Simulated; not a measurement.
# Bi2Ag2Eu2, PBE: a self-consistent calculation at fixed positions

Program: an electronic-structure code (development build), plane waves with its own PAW datasets. The cell is strained, with displaced atoms. It was generated, and needn't be a real material.

## Input

Lengths are in Å, energies in eV and positions fractional. Keys for the starting density, mixing and convergence are left out.

```yaml
crystal:
  lattice:
    - [4.898104, -0.092276, 0.167272]
    - [-2.528965, 4.523134, -0.083531]
    - [0.279152, 0.000203, 8.456283]
  atoms:
    - { symbol: Bi, position: [0.311472, 0.626469, 0.238752] }
    - { symbol: Bi, position: [0.684267, 0.33086, 0.75306] }
    - { symbol: Ag, position: [0.351784, 0.665472, 0.737031] }
    - { symbol: Ag, position: [0.663721, 0.326732, 0.27715] }
    - { symbol: Eu, position: [0.991083, 0.048601, 0.013721] }
    - { symbol: Eu, position: [0.04065, 0.026421, 0.512287] }
kpoints:
  mp_grid: { grid: [4, 4, 2], shift: [0.0, 0.5, 0.0] }
magnetization:
  spin_polarized: false
scf:
  occupations: { method: fermi_dirac }
  lower_state_search: "off"
hamiltonian:
  pseudopotentials: { kind: paw }
  xc: pbe
basis:
  ecutwfc: 420
```

## Result

- Free energy: -57496.4254 eV per cell, -9582.7376 eV per atom (its zero depends on the PAW datasets)
- Energy extrapolated to zero smearing: -57495.4948 eV per cell
- Valence electrons: 102
- k-points at the start of the run: 16
- Spin: not polarised

Electrons near each atom are the smooth valence density's integral over a sphere (radii in Å: Bi 1.40, Ag 1.40, Eu 1.40). The spheres may overlap, only waves up to 11 Å⁻¹ are summed, and the values aren't ionic charges.

| Atom | Electrons |
|---|---|
| Bi 1 | 12.94 |
| Bi 2 | 12.92 |
| Ag 3 | 18.02 |
| Ag 4 | 18.05 |
| Eu 5 | 14.68 |
| Eu 6 | 14.67 |

Long-wave Fourier components of the smooth valence density, as its integral over the cell times exp(-iG·r), in electrons:

| h k l | d, Å | Re | Im |
|---|---|---|---|
| 0 0 1 | 8.442 | -3.30 | 0.09 |
| 0 1 0 | 4.475 | -3.79 | -8.08 |
| 1 -1 0 | 4.357 | -0.92 | 5.69 |
| 1 0 0 | 4.225 | -1.27 | -1.71 |
| 0 0 2 | 4.221 | -26.4 | -2.46 |
| 1 -1 1 | 3.968 | -7.65 | 6.45 |
| 0 1 1 | 3.957 | -9.02 | 1.31 |
| 0 1 -1 | 3.950 | 10.6 | -1.44 |
| 1 0 1 | 3.870 | 8.05 | 0.28 |
| 1 -1 -1 | 3.782 | 9.02 | 6.87 |
| 1 0 -1 | 3.692 | -4.20 | 3.49 |
| 1 -1 2 | 3.125 | 46.1 | -4.00 |
| 1 0 2 | 3.078 | 32.2 | -5.93 |
| 0 1 2 | 3.073 | 46.3 | -6.77 |

This state isn't known to be the ground state.
